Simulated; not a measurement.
# PbOSr3, revPBE: a self-consistent calculation at fixed positions

Program: an electronic-structure code (development build), plane waves with its own PAW datasets. The cell is strained, with displaced atoms. It was generated, and needn't be a real material.

## Input

Lengths are in Å, energies in eV and positions fractional. Keys for the starting density, mixing and convergence are left out.

```yaml
crystal:
  lattice:
    - [4.988857, 0.001831, -0.02122]
    - [0.001831, 5.037861, 0.00413]
    - [-0.02122, 0.00413, 5.052556]
  atoms:
    - { symbol: Pb, position: [0.022063, 0.028619, 0.980714] }
    - { symbol: O, position: [0.472176, 0.464022, 0.481602] }
    - { symbol: Sr, position: [0.006768, 0.47417, 0.557687] }
    - { symbol: Sr, position: [0.516297, 0.973785, 0.512626] }
    - { symbol: Sr, position: [0.529166, 0.526502, 0.006859] }
kpoints:
  mp_grid: { grid: [4, 4, 4], shift: [0.5, 0.0, 0.0] }
magnetization:
  spin_polarized: false
scf:
  occupations: { method: fermi_dirac, width: 0.053 }
  lower_state_search: "off"
hamiltonian:
  pseudopotentials: { kind: paw }
  xc: revpbe
basis:
  ecutwfc: 420
```

## Result

- Free energy: -23136.8204 eV per cell, -4627.3641 eV per atom (its zero depends on the PAW datasets)
- Energy extrapolated to zero smearing: -23136.8203 eV per cell
- Valence electrons: 50
- k-points at the start of the run: 32
- Spin: not polarised

Electrons near each atom are the smooth valence density's integral over a sphere (radii in Å: Pb 1.40, O 0.95, Sr 1.40). The spheres may overlap, only waves up to 11 Å⁻¹ are summed, and the values aren't ionic charges.

| Atom | Electrons |
|---|---|
| Pb 1 | 12.22 |
| O 2 | 5.66 |
| Sr 3 | 8.18 |
| Sr 4 | 8.13 |
| Sr 5 | 8.13 |

Long-wave Fourier components of the smooth valence density, as the integral over the cell of the density times exp(-iG·r), in electrons:

| h k l | d, Å | Re | Im |
|---|---|---|---|
| 0 0 1 | 5.052 | -1.13 | 3.51 |
| 0 1 0 | 5.038 | -1.50 | -2.04 |
| 1 0 0 | 4.989 | -1.42 | -0.79 |
| 0 1 1 | 3.570 | 8.13 | 0.77 |
| 1 0 -1 | 3.565 | 8.38 | -3.07 |
| 0 1 -1 | 3.564 | 7.37 | 0.01 |
| 1 1 0 | 3.546 | 7.19 | -3.64 |
| 1 -1 0 | 3.543 | 8.60 | 2.59 |
| 1 0 1 | 3.535 | 8.58 | 3.72 |
| 1 -1 -1 | 2.911 | 16.0 | 0.15 |
| 1 1 -1 | 2.909 | 14.8 | -2.99 |
| 1 1 1 | 2.896 | 16.0 | -6.45 |
| 1 -1 1 | 2.891 | 14.9 | -3.26 |
| 0 0 2 | 2.526 | 19.8 | -0.94 |

This state isn't known to be the ground state.
